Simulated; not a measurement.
# Fe10Si6, a composed functional: a self-consistent calculation at fixed positions

Program: an electronic-structure code (development build), plane waves with its own PAW datasets. The cell is a known structure type with other elements put in, at an estimated volume. It was generated, and needn't be a real material.

## Input

Lengths are in Å, energies in eV and positions fractional. Keys for the starting density, mixing and convergence are left out.

```yaml
crystal:
  lattice:
    - [3.35895, 5.787508, 0.0]
    - [3.35895, -5.787508, 0.0]
    - [0.0, 0.0, -4.666652]
  atoms:
    - { symbol: Fe, position: [0.33249, 0.66751, 0.0] }
    - { symbol: Fe, position: [0.66751, 0.33249, 0.5] }
    - { symbol: Fe, position: [0.66751, 0.33249, 0.0] }
    - { symbol: Fe, position: [0.33249, 0.66751, 0.5] }
    - { symbol: Fe, position: [0.7621, 0.7621, 0.75] }
    - { symbol: Fe, position: [0.2379, 0.2379, 0.25] }
    - { symbol: Fe, position: [0.23431, 0.99989, 0.75] }
    - { symbol: Fe, position: [0.76569, 0.00011, 0.25] }
    - { symbol: Fe, position: [0.99989, 0.23431, 0.75] }
    - { symbol: Fe, position: [0.00011, 0.76569, 0.25] }
    - { symbol: Si, position: [0.5991, 0.5991, 0.25] }
    - { symbol: Si, position: [0.4009, 0.4009, 0.75] }
    - { symbol: Si, position: [0.00095, 0.40057, 0.25] }
    - { symbol: Si, position: [0.99905, 0.59943, 0.75] }
    - { symbol: Si, position: [0.40057, 0.00095, 0.25] }
    - { symbol: Si, position: [0.59943, 0.99905, 0.75] }
kpoints:
  mp_grid: { grid: [3, 3, 4], shift: [0.5, 0.5, 0.5] }
magnetization:
  spin_polarized: false
scf:
  occupations: { method: fermi_dirac }
  lower_state_search: "off"
hamiltonian:
  pseudopotentials: { kind: paw }
  xc: { exchange: b88, correlation: lyp }
basis:
  ecutwfc: 420
```

## Result

- Free energy: -48719.7131 eV per cell, -3044.9821 eV per atom (its zero depends on the PAW datasets)
- Energy extrapolated to zero smearing: -48719.3053 eV per cell
- Valence electrons: 184
- k-points at the start of the run: 8
- Spin: not polarised

Electrons near each atom are the smooth valence density's integral over a sphere (radii in Å: Fe 1.40, Si 1.40). The spheres may overlap, only waves up to 11 Å⁻¹ are summed, and the values aren't ionic charges.

| Atom | Electrons |
|---|---|
| Fe 1 | 16.58 |
| Fe 2 | 16.58 |
| Fe 3 | 16.58 |
| Fe 4 | 16.58 |
| Fe 5 | 15.98 |
| Fe 6 | 15.98 |
| Fe 7 | 15.95 |
| Fe 8 | 15.95 |
| Fe 9 | 15.95 |
| Fe 10 | 15.95 |
| Si 11 | 4.12 |
| Si 12 | 4.12 |
| Si 13 | 4.13 |
| Si 14 | 4.13 |
| Si 15 | 4.13 |
| Si 16 | 4.13 |

Long-wave Fourier components of the smooth valence density, as the integral over the cell of the density times exp(-iG·r), in electrons:

| h k l | d, Å | Re | Im |
|---|---|---|---|
| 0 1 0 | 5.810 | 1.76 | 0.00 |
| 1 0 0 | 5.810 | 1.76 | 0.00 |
| 1 -1 0 | 5.787 | 1.63 | 0.00 |
| 0 1 1 | 3.638 | -0.10 | 0.00 |
| 0 1 -1 | 3.638 | 0.10 | 0.00 |
| 1 0 1 | 3.638 | -0.10 | 0.00 |
| 1 0 -1 | 3.638 | 0.10 | 0.00 |
| 1 1 0 | 3.359 | 25.9 | 0.00 |
| 1 -2 0 | 3.346 | 25.4 | 0.00 |
| 2 -1 0 | 3.346 | 25.4 | 0.00 |
| 0 2 0 | 2.905 | -41.6 | 0.00 |
| 2 0 0 | 2.905 | -41.6 | 0.00 |
| 2 -2 0 | 2.894 | -40.2 | 0.00 |
| 1 1 1 | 2.726 | 36.3 | 0.00 |

This state isn't known to be the ground state. Spin polarisation was switched off, and a magnetic state may lie much lower.
